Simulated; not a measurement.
# SeRb, r2SCAN: a self-consistent calculation at fixed positions

Program: an electronic-structure code (development build), plane waves with its own PAW datasets. The cell is a known structure type with other elements put in, then strained and with its atoms displaced. It was generated, and needn't be a real material.

## Input

Lengths are in Å, energies in eV and positions fractional. Keys for the starting density, mixing and convergence are left out.

```yaml
crystal:
  lattice:
    - [0.018248, 3.17576, 3.158952]
    - [3.176861, -0.003477, 3.180676]
    - [3.152302, 3.172925, 0.021083]
  atoms:
    - { symbol: Se, position: [0.484197, 0.493679, 0.538841] }
    - { symbol: Rb, position: [0.027452, 0.022951, 0.978263] }
kpoints:
  mp_grid: { grid: [5, 5, 5], shift: [0.5, 0.5, 0.5] }
magnetization:
  spin_polarized: false
scf:
  occupations: { method: fermi_dirac }
  lower_state_search: "off"
hamiltonian:
  pseudopotentials: { kind: paw }
  xc: r2scan
basis:
  ecutwfc: 500
```

## Result

- Free energy: -8756.7307 eV per cell, -4378.3654 eV per atom (its zero depends on the PAW datasets)
- Energy extrapolated to zero smearing: -8756.6569 eV per cell
- Valence electrons: 25
- k-points at the start of the run: 63
- Spin: not polarised

Electrons near each atom are the smooth valence density's integral over a sphere (radii in Å: Se 1.40, Rb 1.40). The spheres may overlap, only waves up to 11 Å⁻¹ are summed, and the values aren't ionic charges.

| Atom | Electrons |
|---|---|
| Se 1 | 14.90 |
| Rb 2 | 7.55 |

Long-wave Fourier components of the smooth valence density, as the integral over the cell of the density times exp(-iG·r), in electrons:

| h k l | d, Å | Re | Im |
|---|---|---|---|
| 0 1 0 | 3.672 | -7.08 | -1.23 |
| 1 1 1 | 3.667 | -7.06 | 0.35 |
| 1 0 0 | 3.639 | -7.04 | -2.09 |
| 0 0 1 | 3.634 | -6.71 | 3.64 |
| 1 0 1 | 3.176 | 15.7 | -1.79 |
| 1 1 0 | 3.159 | 15.4 | 0.20 |
| 0 1 1 | 3.155 | 15.5 | -2.33 |
| 1 2 1 | 2.248 | 11.0 | -1.36 |
| 1 -1 0 | 2.241 | 11.1 | 0.44 |
| 0 1 -1 | 2.240 | 10.7 | 1.74 |
| 2 1 1 | 2.240 | 11.0 | -0.91 |
| 1 1 2 | 2.236 | 10.6 | -3.06 |
| 1 0 -1 | 2.217 | 10.4 | 2.15 |
| 1 -1 1 | 1.917 | -5.67 | 1.54 |

This state isn't known to be the ground state.
